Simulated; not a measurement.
# Ta2Ba2Zn2, PBE: a self-consistent calculation at fixed positions

Program: an electronic-structure code (development build), plane waves with its own PAW datasets. The cell is a known structure type with other elements put in, then strained and with its atoms displaced. It was generated, and needn't be a real material.

## Input

Lengths are in Å, energies in eV and positions fractional. Keys for the starting density, mixing and convergence are left out.

```yaml
crystal:
  lattice:
    - [4.44976, -0.022233, -0.008283]
    - [-2.244134, 3.796033, 0.077133]
    - [-0.017944, 0.18258, 9.63922]
  atoms:
    - { symbol: Ta, position: [0.350171, 0.678573, 0.250943] }
    - { symbol: Ta, position: [0.670385, 0.353256, 0.750098] }
    - { symbol: Ba, position: [0.99033, 0.992946, 0.000435] }
    - { symbol: Ba, position: [0.00117, 0.006785, 0.505142] }
    - { symbol: Zn, position: [0.337929, 0.675331, 0.75245] }
    - { symbol: Zn, position: [0.659595, 0.339679, 0.257513] }
kpoints:
  mp_grid: { grid: [5, 5, 2], shift: [0.0, 0.5, 0.5] }
magnetization:
  spin_polarized: false
scf:
  occupations: { method: fermi_dirac, width: 0.0164 }
  lower_state_search: "off"
hamiltonian:
  pseudopotentials: { kind: paw }
  xc: pbe
basis:
  ecutwfc: 420
```

## Result

- Free energy: -38396.1686 eV per cell, -6399.3614 eV per atom (its zero depends on the PAW datasets)
- Energy extrapolated to zero smearing: -38396.1666 eV per cell
- Valence electrons: 70
- k-points at the start of the run: 25
- Spin: not polarised

Electrons near each atom are the smooth valence density's integral over a sphere (radii in Å: Ta 1.40, Ba 1.40, Zn 1.40). The spheres may overlap, only waves up to 11 Å⁻¹ are summed, and the values aren't ionic charges.

| Atom | Electrons |
|---|---|
| Ta 1 | 11.09 |
| Ta 2 | 11.11 |
| Ba 3 | 7.42 |
| Ba 4 | 7.43 |
| Zn 5 | 11.62 |
| Zn 6 | 11.61 |

Long-wave Fourier components of the smooth valence density, as its integral over the cell times exp(-iG·r), in electrons:

| h k l | d, Å | Re | Im |
|---|---|---|---|
| 0 0 1 | 9.634 | -0.43 | 0.28 |
| 0 0 2 | 4.817 | -27.4 | 0.98 |
| 1 -1 0 | 3.852 | -6.30 | -0.50 |
| 1 0 0 | 3.819 | -9.01 | 0.77 |
| 0 1 0 | 3.783 | -8.01 | 1.30 |
| 1 -1 -1 | 3.605 | 2.33 | 0.66 |
| 1 0 1 | 3.570 | 2.68 | 0.98 |
| 0 1 1 | 3.568 | -2.62 | 0.38 |
| 1 -1 1 | 3.550 | -2.16 | 0.10 |
| 1 0 -1 | 3.530 | -2.39 | -1.24 |
| 0 1 -1 | 3.476 | 3.13 | 1.26 |
| 0 0 3 | 3.211 | 0.96 | 0.26 |
| 1 -1 -2 | 3.042 | 20.3 | 1.56 |
| 0 1 2 | 3.032 | 22.4 | -1.92 |

This state isn't known to be the ground state.
